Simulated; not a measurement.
# Cs2Sm2ZnCoTe6, PBE: a self-consistent calculation at fixed positions

Program: an electronic-structure code (development build), plane waves with its own PAW datasets. The cell is a crystal's, with a point defect. It was generated, and needn't be a real material.

## Input

Lengths are in Å, energies in eV and positions fractional. Keys for the starting density, mixing and convergence are left out.

```yaml
crystal:
  lattice:
    - [4.398861, -0.012818, -0.010249]
    - [2.223531, -8.25296, -0.001493]
    - [0.027194, 0.005125, -11.543732]
  atoms:
    - { symbol: Cs, position: [0.744164, 0.511677, 0.755829] }
    - { symbol: Cs, position: [0.252924, 0.496877, 0.251129] }
    - { symbol: Sm, position: [0.999009, 0.006711, 0.001434] }
    - { symbol: Sm, position: [0.004349, 0.996878, 0.50592] }
    - { symbol: Zn, position: [0.462537, 0.084272, 0.751637] }
    - { symbol: Co, position: [0.54085, 0.911139, 0.251136] }
    - { symbol: Te, position: [0.36969, 0.242459, 0.94233] }
    - { symbol: Te, position: [0.628547, 0.749796, 0.439461] }
    - { symbol: Te, position: [0.614438, 0.742861, 0.057143] }
    - { symbol: Te, position: [0.363422, 0.245411, 0.566568] }
    - { symbol: Te, position: [0.066477, 0.883161, 0.751141] }
    - { symbol: Te, position: [0.939793, 0.118749, 0.254227] }
kpoints:
  mp_grid: { grid: [4, 3, 2], shift: [0.0, 0.0, 0.5] }
magnetization:
  spin_polarized: false
scf:
  occupations: { method: fermi_dirac }
  lower_state_search: "off"
hamiltonian:
  pseudopotentials: { kind: paw }
  xc: pbe
basis:
  ecutwfc: 420
```

## Result

- Free energy: -78157.4681 eV per cell, -6513.1223 eV per atom (its zero depends on the PAW datasets)
- Energy extrapolated to zero smearing: -78156.6094 eV per cell
- Valence electrons: 175
- k-points at the start of the run: 12
- Spin: not polarised

Electrons near each atom are the smooth valence density's integral over a sphere (radii in Å: Cs 1.40, Sm 1.40, Zn 1.40, Co 1.39, Te 1.40). The spheres may overlap, only waves up to 11 Å⁻¹ are summed, and the values aren't ionic charges.

| Atom | Electrons |
|---|---|
| Cs 1 | 6.69 |
| Cs 2 | 6.69 |
| Sm 3 | 13.71 |
| Sm 4 | 13.71 |
| Zn 5 | 11.32 |
| Co 6 | 16.30 |
| Te 7 | 14.25 |
| Te 8 | 14.19 |
| Te 9 | 14.15 |
| Te 10 | 14.23 |
| Te 11 | 14.22 |
| Te 12 | 14.13 |

Long-wave Fourier components of the smooth valence density, as its integral over the cell times exp(-iG·r), in electrons:

| h k l | d, Å | Re | Im |
|---|---|---|---|
| 0 0 1 | 11.544 | 0.40 | -3.99 |
| 0 1 0 | 8.246 | 59.5 | 2.88 |
| 0 1 -1 | 6.713 | -16.0 | 2.04 |
| 0 1 1 | 6.707 | 14.5 | -3.65 |
| 0 0 2 | 5.772 | -0.48 | 0.05 |
| 0 1 -2 | 4.731 | -3.73 | -2.38 |
| 0 1 2 | 4.727 | -5.97 | -2.60 |
| 1 1 0 | 4.256 | -12.9 | -4.83 |
| 1 0 0 | 4.244 | -12.5 | -0.63 |
| 0 2 0 | 4.123 | -2.40 | 0.47 |
| 1 1 1 | 3.999 | -16.5 | 2.55 |
| 1 0 1 | 3.990 | 16.5 | 4.43 |
| 1 1 -1 | 3.988 | 18.0 | -4.59 |
| 1 0 -1 | 3.977 | -19.3 | -4.76 |

This state isn't known to be the ground state.
